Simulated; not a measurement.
# NiV2Se4, BLYP: a self-consistent calculation at fixed positions

Program: an electronic-structure code (development build), plane waves with its own PAW datasets. The cell is a slab in vacuum. It was generated, and needn't be a real material.

## Input

Lengths are in Å, energies in eV and positions fractional. Keys for the starting density, mixing and convergence are left out.

```yaml
crystal:
  lattice:
    - [6.87916, 0.0, 0.0]
    - [-0.916094, -3.418673, 0.0]
    - [0.0, 0.0, 13.253236]
  atoms:
    - { symbol: Ni, position: [0.090482, 0.072291, 0.073534], spin: 2.0 }
    - { symbol: V, position: [0.690245, 0.80285, 0.206933], spin: 2.0 }
    - { symbol: V, position: [0.893179, 0.421196, 0.369586], spin: 2.0 }
    - { symbol: Se, position: [0.354117, 0.694435, 0.084172] }
    - { symbol: Se, position: [0.777114, 0.387029, 0.059709] }
    - { symbol: Se, position: [0.523598, 0.268722, 0.314742] }
    - { symbol: Se, position: [0.059524, 0.027153, 0.268206] }
kpoints:
  mp_grid: { grid: [3, 5, 1], shift: [0.5, 0.0, 0.0] }
magnetization:
  spin_polarized: true
scf:
  occupations: { method: fermi_dirac }
hamiltonian:
  pseudopotentials: { kind: paw }
  xc: blyp
basis:
  ecutwfc: 420
```

## Result

- Free energy: -33608.1676 eV per cell, -4801.1668 eV per atom (its zero depends on the PAW datasets)
- Energy extrapolated to zero smearing: -33608.0525 eV per cell
- Valence electrons: 108
- k-points at the start of the run: 8
- Spin: collinear
- Total spin moment of the cell: about 3.6 μB

Electrons near each atom are the smooth valence density's integral over a sphere (radii in Å: Ni 1.38, V 1.40, Se 1.40). The spheres may overlap, only waves up to 11 Å⁻¹ are summed, and the values aren't ionic charges. The spin moments are the program's own, from other spheres that don't overlap.

| Atom | Electrons | Spin moment, μB |
|---|---|---|
| Ni 1 | 17.28 | -0.40 |
| V 2 | 12.04 | 1.38 |
| V 3 | 11.96 | 2.10 |
| Se 4 | 14.88 | -0.07 |
| Se 5 | 14.89 | -0.06 |
| Se 6 | 15.06 | -0.09 |
| Se 7 | 15.13 | -0.10 |

Long-wave Fourier components of the smooth valence density, as its integral over the cell times exp(-iG·r), in electrons:

| h k l | d, Å | Re | Im |
|---|---|---|---|
| 0 0 1 | 13.253 | 30.8 | -72.7 |
| 1 0 0 | 6.645 | 11.6 | 8.57 |
| 0 0 2 | 6.627 | -7.12 | -16.5 |
| 1 0 1 | 5.940 | 11.7 | -12.3 |
| 1 0 -1 | 5.940 | -3.30 | -1.44 |
| 1 0 2 | 4.692 | -3.72 | -7.94 |
| 1 0 -2 | 4.692 | 14.1 | -4.40 |
| 0 0 3 | 4.418 | 25.8 | -22.7 |
| 1 0 3 | 3.679 | -1.36 | -4.75 |
| 1 0 -3 | 3.679 | 9.53 | 9.51 |
| 1 -1 0 | 3.421 | 8.03 | -9.10 |
| 0 1 0 | 3.419 | 5.14 | -12.3 |
| 2 0 0 | 3.322 | 7.18 | -6.43 |
| 0 0 4 | 3.313 | -4.13 | -45.2 |

This state isn't known to be the ground state.
